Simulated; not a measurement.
# Mg4Sr2, a composed functional: a self-consistent calculation at fixed positions

Program: an electronic-structure code (development build), plane waves with its own PAW datasets. The cell is a known structure type with other elements put in, at an estimated volume. It was generated, and needn't be a real material.

## Input

Lengths are in Å, energies in eV and positions fractional. Keys for the starting density, mixing and convergence are left out.

```yaml
crystal:
  lattice:
    - [0.0, 3.958297, 3.958297]
    - [3.958297, 0.0, 3.958297]
    - [3.958297, 3.958297, 0.0]
  atoms:
    - { symbol: Mg, position: [0.625, 0.625, 0.625] }
    - { symbol: Mg, position: [0.125, 0.625, 0.625] }
    - { symbol: Mg, position: [0.625, 0.625, 0.125] }
    - { symbol: Mg, position: [0.625, 0.125, 0.625] }
    - { symbol: Sr, position: [0.0, 0.0, 0.0] }
    - { symbol: Sr, position: [0.25, 0.25, 0.25] }
kpoints:
  mp_grid: { grid: [4, 4, 4], shift: [0.0, 0.0, 0.0] }
magnetization:
  spin_polarized: false
scf:
  occupations: { method: fermi_dirac }
  lower_state_search: "off"
hamiltonian:
  pseudopotentials: { kind: paw }
  xc: { exchange: r2scan, correlation: pbesol }
basis:
  ecutwfc: 500
```

## Result

- Free energy: -14833.9866 eV per cell, -2472.3311 eV per atom (its zero depends on the PAW datasets)
- Energy extrapolated to zero smearing: -14833.9131 eV per cell
- Valence electrons: 60
- k-points at the start of the run: 8
- Spin: not polarised

Electrons near each atom are the smooth valence density's integral over a sphere (radii in Å: Mg 1.40, Sr 1.40). The spheres may overlap, only waves up to 11 Å⁻¹ are summed, and the values aren't ionic charges.

| Atom | Electrons |
|---|---|
| Mg 1 | 9.23 |
| Mg 2 | 9.23 |
| Mg 3 | 9.23 |
| Mg 4 | 9.23 |
| Sr 5 | 8.25 |
| Sr 6 | 8.25 |

Long-wave Fourier components of the smooth valence density, as its integral over the cell times exp(-iG·r), in electrons:

| h k l | d, Å | Re | Im |
|---|---|---|---|
| 0 1 0 | 4.571 | -5.07 | 5.07 |
| 1 0 0 | 4.571 | -5.07 | 5.07 |
| 0 0 1 | 4.571 | -5.07 | 5.07 |
| 1 1 1 | 4.571 | -5.07 | -5.07 |
| 0 1 -1 | 2.799 | 8.42 | 0.00 |
| 1 0 -1 | 2.799 | 8.42 | 0.00 |
| 1 2 1 | 2.799 | 8.42 | 0.00 |
| 1 -1 0 | 2.799 | 8.42 | 0.00 |
| 2 1 1 | 2.799 | 8.42 | 0.00 |
| 1 1 2 | 2.799 | 8.42 | 0.00 |
| 1 2 0 | 2.387 | 12.3 | 12.3 |
| 1 -1 1 | 2.387 | 12.3 | -12.3 |
| 1 -1 -1 | 2.387 | 12.3 | 12.3 |
| 2 1 0 | 2.387 | 12.3 | 12.3 |

This state isn't known to be the ground state.
